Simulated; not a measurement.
# AuCs2C6, r2SCAN: a self-consistent calculation at fixed positions

Program: an electronic-structure code (development build), plane waves with its own PAW datasets. The cell is a known structure type with other elements put in, at an estimated volume. It was generated, and needn't be a real material.

## Input

Lengths are in Å, energies in eV and positions fractional. Keys for the starting density, mixing and convergence are left out.

```yaml
crystal:
  lattice:
    - [6.01198, 0.0, 0.0]
    - [-3.00599, 5.20653, 0.0]
    - [0.0, 0.0, 4.823761]
  atoms:
    - { symbol: Au, position: [0.0, 0.0, 0.5] }
    - { symbol: Cs, position: [0.6667, 0.3333, 0.19957] }
    - { symbol: Cs, position: [0.3333, 0.6667, 0.80043] }
    - { symbol: C, position: [0.1497, 0.2995, 0.2862] }
    - { symbol: C, position: [0.7005, 0.8502, 0.2862] }
    - { symbol: C, position: [0.1498, 0.8503, 0.2862] }
    - { symbol: C, position: [0.2995, 0.1497, 0.7138] }
    - { symbol: C, position: [0.8502, 0.7005, 0.7138] }
    - { symbol: C, position: [0.8503, 0.1498, 0.7138] }
kpoints:
  mp_grid: { grid: [4, 4, 4], shift: [0.0, 0.0, 0.0] }
magnetization:
  spin_polarized: false
scf:
  occupations: { method: fermi_dirac }
  lower_state_search: "off"
hamiltonian:
  pseudopotentials: { kind: paw }
  xc: r2scan
basis:
  ecutwfc: 500
```

## Result

- Free energy: -26010.7925 eV per cell, -2890.0881 eV per atom (its zero depends on the PAW datasets)
- Energy extrapolated to zero smearing: -26010.6664 eV per cell
- Valence electrons: 61
- k-points at the start of the run: 24
- Spin: not polarised

Electrons near each atom are the smooth valence density's integral over a sphere (radii in Å: Au 1.40, Cs 1.40, C 1.06). The spheres may overlap, only waves up to 11 Å⁻¹ are summed, and the values aren't ionic charges.

| Atom | Electrons |
|---|---|
| Au 1 | 19.87 |
| Cs 2 | 6.74 |
| Cs 3 | 6.74 |
| C 4 | 3.48 |
| C 5 | 3.48 |
| C 6 | 3.48 |
| C 7 | 3.48 |
| C 8 | 3.48 |
| C 9 | 3.48 |

Long-wave Fourier components of the smooth valence density, as its integral over the cell times exp(-iG·r), in electrons:

| h k l | d, Å | Re | Im |
|---|---|---|---|
| 0 1 0 | 5.207 | 15.3 | 0.00 |
| 1 0 0 | 5.207 | 15.3 | 0.00 |
| 1 -1 0 | 5.207 | 15.3 | 0.00 |
| 0 0 1 | 4.824 | -15.9 | 0.00 |
| 0 1 1 | 3.538 | -18.2 | 0.00 |
| 0 1 -1 | 3.538 | -12.2 | 0.00 |
| 1 0 1 | 3.538 | -12.2 | 0.00 |
| 1 0 -1 | 3.538 | -18.2 | 0.00 |
| 1 -1 1 | 3.538 | -18.1 | 0.00 |
| 1 -1 -1 | 3.538 | -12.2 | 0.00 |
| 1 1 0 | 3.006 | 13.4 | -0.01 |
| 1 -2 0 | 3.006 | 13.4 | -0.01 |
| 2 -1 0 | 3.006 | 13.4 | 0.01 |
| 0 2 0 | 2.603 | 2.63 | 0.00 |

This state isn't known to be the ground state.
